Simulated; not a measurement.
# P6Nd3, PBE: a self-consistent calculation at fixed positions

Program: an electronic-structure code (development build), plane waves with its own PAW datasets. The cell is a slab in vacuum. It was generated, and needn't be a real material.

## Input

Lengths are in Å, energies in eV and positions fractional. Keys for the starting density, mixing and convergence are left out.

```yaml
crystal:
  lattice:
    - [4.576692, 0.0, 0.0]
    - [-2.473238, -5.0948, 0.0]
    - [0.0, 0.0, 19.756107]
  atoms:
    - { symbol: P, position: [0.792647, 0.572082, 0.080119] }
    - { symbol: P, position: [0.99643, 0.979062, 0.22601] }
    - { symbol: P, position: [0.223376, 0.416493, 0.344627] }
    - { symbol: P, position: [0.420257, 0.819941, 0.047908] }
    - { symbol: P, position: [0.648716, 0.207422, 0.17514] }
    - { symbol: P, position: [0.862748, 0.633092, 0.309186] }
    - { symbol: Nd, position: [0.106639, 0.210643, 0.067824] }
    - { symbol: Nd, position: [0.339389, 0.597151, 0.197249] }
    - { symbol: Nd, position: [0.52063, 0.983592, 0.32491] }
kpoints:
  mp_grid: { grid: [5, 4, 1], shift: [0.5, 0.5, 0.0] }
magnetization:
  spin_polarized: false
scf:
  occupations: { method: fermi_dirac }
  lower_state_search: "off"
hamiltonian:
  pseudopotentials: { kind: paw }
  xc: pbe
basis:
  ecutwfc: 420
```

## Result

- Free energy: -26526.8940 eV per cell, -2947.4327 eV per atom (its zero depends on the PAW datasets)
- Energy extrapolated to zero smearing: -26526.1180 eV per cell
- Valence electrons: 72
- k-points at the start of the run: 10
- Spin: not polarised

Electrons near each atom are the smooth valence density's integral over a sphere (radii in Å: P 1.39, Nd 1.40). The spheres may overlap, only waves up to 11 Å⁻¹ are summed, and the values aren't ionic charges.

| Atom | Electrons |
|---|---|
| P 1 | 4.30 |
| P 2 | 4.45 |
| P 3 | 4.29 |
| P 4 | 4.24 |
| P 5 | 4.36 |
| P 6 | 4.43 |
| Nd 7 | 11.54 |
| Nd 8 | 11.59 |
| Nd 9 | 11.58 |

Long-wave Fourier components of the smooth valence density, as its integral over the cell times exp(-iG·r), in electrons:

| h k l | d, Å | Re | Im |
|---|---|---|---|
| 0 0 1 | 19.756 | 18.1 | -52.4 |
| 0 0 2 | 9.878 | -15.2 | -11.4 |
| 0 0 3 | 6.585 | 9.62 | -4.93 |
| 0 1 0 | 5.095 | 1.44 | -0.17 |
| 0 0 4 | 4.939 | -2.68 | -16.9 |
| 0 1 1 | 4.933 | -0.33 | -5.09 |
| 0 1 -1 | 4.933 | -5.27 | -3.93 |
| 0 1 2 | 4.528 | -3.59 | -0.87 |
| 0 1 -2 | 4.528 | 4.85 | -14.2 |
| 1 -1 0 | 4.230 | -2.38 | 14.2 |
| 1 -1 1 | 4.137 | 17.0 | 9.06 |
| 1 -1 -1 | 4.137 | -3.37 | 1.02 |
| 1 0 0 | 4.117 | -4.91 | -8.87 |
| 1 0 1 | 4.031 | -0.18 | 1.43 |

This state isn't known to be the ground state.
